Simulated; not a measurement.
# Li2ZrAuO6, r2SCAN: a self-consistent calculation at fixed positions

Program: an electronic-structure code (development build), plane waves with its own PAW datasets. The cell is a known structure type with other elements put in, at an estimated volume. It was generated, and needn't be a real material.

## Input

Lengths are in Å, energies in eV and positions fractional. Keys for the starting density, mixing and convergence are left out.

```yaml
crystal:
  lattice:
    - [2.480316, 4.296031, 0.0]
    - [-2.480316, 4.296031, 0.0]
    - [-2.480316, 1.432007, 4.42722]
  atoms:
    - { symbol: Li, position: [0.286, 0.428, 0.858] }
    - { symbol: Li, position: [0.765, 0.47, 0.295] }
    - { symbol: Zr, position: [0.0002, 0.9996, 0.0006] }
    - { symbol: Au, position: [0.4942, 0.0116, 0.4826] }
    - { symbol: O, position: [0.127, 0.162, 0.213] }
    - { symbol: O, position: [0.711, 0.914, 0.213] }
    - { symbol: O, position: [0.375, 0.498, 0.213] }
    - { symbol: O, position: [0.223, 0.16, 0.731] }
    - { symbol: O, position: [0.617, 0.492, 0.731] }
    - { symbol: O, position: [0.891, 0.886, 0.731] }
kpoints:
  mp_grid: { grid: [5, 5, 4], shift: [0.0, 0.0, 0.0] }
magnetization:
  spin_polarized: false
scf:
  occupations: { method: tetrahedron }
  lower_state_search: "off"
hamiltonian:
  pseudopotentials: { kind: paw }
  xc: r2scan
basis:
  ecutwfc: 500
```

## Result

- Free energy: -21178.2059 eV per cell, -2117.8206 eV per atom (its zero depends on the PAW datasets)
- Valence electrons: 73
- k-points at the start of the run: 51
- Spin: not polarised

Electrons near each atom are the smooth valence density's integral over a sphere (radii in Å: Li 1.40, Zr 1.40, Au 1.40, O 0.95). The spheres may overlap, only waves up to 11 Å⁻¹ are summed, and the values aren't ionic charges.

| Atom | Electrons |
|---|---|
| Li 1 | 4.18 |
| Li 2 | 3.74 |
| Zr 3 | 11.66 |
| Au 4 | 18.89 |
| O 5 | 5.88 |
| O 6 | 5.88 |
| O 7 | 5.88 |
| O 8 | 5.78 |
| O 9 | 5.78 |
| O 10 | 5.78 |

Long-wave Fourier components of the smooth valence density, as its integral over the cell times exp(-iG·r), in electrons:

| h k l | d, Å | Re | Im |
|---|---|---|---|
| 0 0 1 | 4.427 | -3.69 | -1.65 |
| 1 0 0 | 4.088 | -6.72 | -1.21 |
| 1 1 0 | 4.088 | -6.73 | 1.21 |
| 0 1 1 | 4.088 | -6.72 | -1.21 |
| 1 1 1 | 3.607 | 19.5 | 5.13 |
| 0 1 0 | 3.607 | 19.5 | -5.13 |
| 1 0 -1 | 3.607 | 19.5 | -5.13 |
| 0 1 2 | 2.627 | 14.2 | 0.61 |
| 1 0 1 | 2.627 | 14.2 | 0.62 |
| 1 1 -1 | 2.627 | 14.2 | -0.61 |
| 2 1 0 | 2.480 | 6.57 | 0.40 |
| 1 -1 -1 | 2.480 | 6.57 | -0.40 |
| 1 2 1 | 2.480 | 6.57 | -0.40 |
| 0 1 -1 | 2.259 | -4.46 | 0.90 |

This state isn't known to be the ground state.
